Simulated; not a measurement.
# Pb2Pd4Y2, r2SCAN: a self-consistent calculation at fixed positions

Program: an electronic-structure code (development build), plane waves with its own PAW datasets. The cell matches entry 1523932 of the Crystallography Open Database, at 1.034 times its volume per atom.

## Input

Lengths are in Å, energies in eV and positions fractional. Keys for the starting density, mixing and convergence are left out.

```yaml
crystal:
  lattice:
    - [3.42719687, 6.85439373, 3.42719687]
    - [3.42719687, 0.0, 3.42719687]
    - [-3.42719687, 0.0, 3.42719687]
  atoms:
    - { symbol: Pb, position: [0.0, 0.0, 0.0] }
    - { symbol: Pb, position: [0.5, 0.0, 0.5] }
    - { symbol: Pd, position: [0.25, 0.25, 0.0], spin: 1, spin_axis: [-0.70711, 0.0, 0.70711] }
    - { symbol: Pd, position: [0.75, 0.25, 0.5], spin: 1, spin_axis: [-0.70711, 0.0, 0.70711] }
    - { symbol: Pd, position: [0.25, 0.75, 0.5], spin: 1, spin_axis: [-0.70711, 0.0, 0.70711] }
    - { symbol: Pd, position: [0.75, 0.75, 0.0], spin: 1, spin_axis: [-0.70711, 0.0, 0.70711] }
    - { symbol: "Y", position: [0.0, 0.5, 0.5] }
    - { symbol: "Y", position: [0.5, 0.5, 0.0] }
kpoints:
  mp_grid: { grid: [3, 5, 4], shift: [0.5, 0.5, 0.0] }
magnetization:
  noncollinear: true
  spin_orbit: false
scf:
  occupations: { method: fermi_dirac, width: 0.0266 }
hamiltonian:
  pseudopotentials: { kind: paw }
  xc: r2scan
basis:
  ecutwfc: 500
```

## Result

- Free energy: -59510.1192 eV per cell, -7438.7649 eV per atom (its zero depends on the PAW datasets)
- Energy extrapolated to zero smearing: -59510.1145 eV per cell
- Valence electrons: 122
- k-points at the start of the run: 24
- Spin: spinor wavefunctions, with every site's spin moment under 0.01 μB

Electrons near each atom are the smooth valence density's integral over a sphere (radii in Å: Pb 1.40, Pd 1.40, Y 1.40). The spheres may overlap, only waves up to 11 Å⁻¹ are summed, and the values aren't ionic charges.

| Atom | Electrons |
|---|---|
| Pb 1 | 12.14 |
| Pb 2 | 12.14 |
| Pd 3 | 17.32 |
| Pd 4 | 17.32 |
| Pd 5 | 17.32 |
| Pd 6 | 17.32 |
| Y 7 | 8.88 |
| Y 8 | 8.88 |

Long-wave Fourier components of the smooth valence density, as its integral over the cell times exp(-iG·r), in electrons:

| h k l | d, Å | Re | Im |
|---|---|---|---|
| 0 1 0 | 3.957 | 5.41 | 0.00 |
| 1 0 1 | 3.957 | 5.41 | 0.00 |
| 1 0 -1 | 3.957 | 5.41 | 0.00 |
| 2 1 0 | 3.957 | 5.40 | 0.00 |
| 1 1 1 | 3.427 | -22.5 | 0.00 |
| 1 1 -1 | 3.427 | -22.5 | 0.00 |
| 2 0 0 | 3.427 | -22.5 | 0.00 |
| 0 0 2 | 2.423 | 57.5 | 0.00 |
| 2 2 0 | 2.423 | 57.5 | 0.00 |
| 1 -1 -1 | 2.423 | 57.5 | 0.00 |
| 3 1 1 | 2.423 | 57.5 | 0.00 |
| 3 1 -1 | 2.423 | 57.5 | 0.00 |
| 1 -1 1 | 2.423 | 57.5 | 0.00 |
| 0 1 2 | 2.067 | 2.97 | 0.00 |

This state isn't known to be the ground state.
